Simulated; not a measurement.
# La4Sb4AsBO4, r2SCAN: a self-consistent calculation at fixed positions

Program: an electronic-structure code (development build), plane waves with its own PAW datasets. The cell is a stack of two films. It was generated, and needn't be a real material.

## Input

Lengths are in Å, energies in eV and positions fractional. Keys for the starting density, mixing and convergence are left out.

```yaml
crystal:
  lattice:
    - [4.487606, -0.016619, -0.030215]
    - [2.22901, 3.919595, -0.007093]
    - [-0.128289, 0.038231, 18.908863]
  atoms:
    - { symbol: La, position: [0.766393, 0.16224, 0.046637] }
    - { symbol: La, position: [0.119381, 0.512882, 0.246208] }
    - { symbol: La, position: [0.438471, 0.844547, 0.439027] }
    - { symbol: La, position: [0.778992, 0.185331, 0.638076] }
    - { symbol: Sb, position: [0.457885, 0.842417, 0.1443] }
    - { symbol: Sb, position: [0.783742, 0.188811, 0.353744] }
    - { symbol: Sb, position: [0.112874, 0.499839, 0.542504] }
    - { symbol: Sb, position: [0.466773, 0.847604, 0.737355] }
    - { symbol: As, position: [0.781937, 0.647206, 0.941705] }
    - { symbol: B, position: [0.087887, 0.008684, 0.897413] }
    - { symbol: O, position: [0.233761, 0.009301, 0.828483] }
    - { symbol: O, position: [0.00522, 0.735216, 0.901062] }
    - { symbol: O, position: [0.803111, 0.32142, 0.91964] }
    - { symbol: O, position: [0.411732, 0.906549, 0.947935] }
kpoints:
  mp_grid: { grid: [5, 5, 1], shift: [0.5, 0.5, 0.5] }
magnetization:
  spin_polarized: false
scf:
  occupations: { method: fermi_dirac }
  lower_state_search: "off"
hamiltonian:
  pseudopotentials: { kind: paw }
  xc: r2scan
basis:
  ecutwfc: 500
```

## Result

- Free energy: -58355.2432 eV per cell, -4168.2317 eV per atom (its zero depends on the PAW datasets)
- Energy extrapolated to zero smearing: -58355.1755 eV per cell
- Valence electrons: 146
- k-points at the start of the run: 13
- Spin: not polarised

Electrons near each atom are the smooth valence density's integral over a sphere (radii in Å: La 1.40, Sb 1.40, As 1.40, B 1.15, O 0.95). The spheres may overlap, only waves up to 11 Å⁻¹ are summed, and the values aren't ionic charges.

| Atom | Electrons |
|---|---|
| La 1 | 8.20 |
| La 2 | 8.14 |
| La 3 | 8.22 |
| La 4 | 8.21 |
| Sb 5 | 13.33 |
| Sb 6 | 13.37 |
| Sb 7 | 13.32 |
| Sb 8 | 13.22 |
| As 9 | 19.16 |
| B 10 | 4.86 |
| O 11 | 5.86 |
| O 12 | 6.31 |
| O 13 | 6.33 |
| O 14 | 6.20 |

Long-wave Fourier components of the smooth valence density, as its integral over the cell times exp(-iG·r), in electrons:

| h k l | d, Å | Re | Im |
|---|---|---|---|
| 0 0 1 | 18.907 | 13.0 | 6.24 |
| 0 0 2 | 9.454 | 12.5 | 12.7 |
| 0 0 3 | 6.303 | 3.93 | 14.0 |
| 0 0 4 | 4.727 | -8.19 | 17.5 |
| 0 1 0 | 3.928 | 9.42 | 14.8 |
| 1 0 0 | 3.909 | -3.16 | 10.9 |
| 1 1 0 | 3.884 | -7.09 | -22.7 |
| 0 1 1 | 3.849 | -0.83 | 20.0 |
| 0 1 -1 | 3.843 | 17.4 | 12.8 |
| 1 0 -1 | 3.838 | -7.60 | 10.2 |
| 1 0 1 | 3.817 | -2.22 | 12.4 |
| 1 1 -1 | 3.812 | -15.6 | -10.7 |
| 1 1 1 | 3.797 | 4.21 | -24.5 |
| 0 0 5 | 3.781 | -12.7 | 34.5 |

This state isn't known to be the ground state.
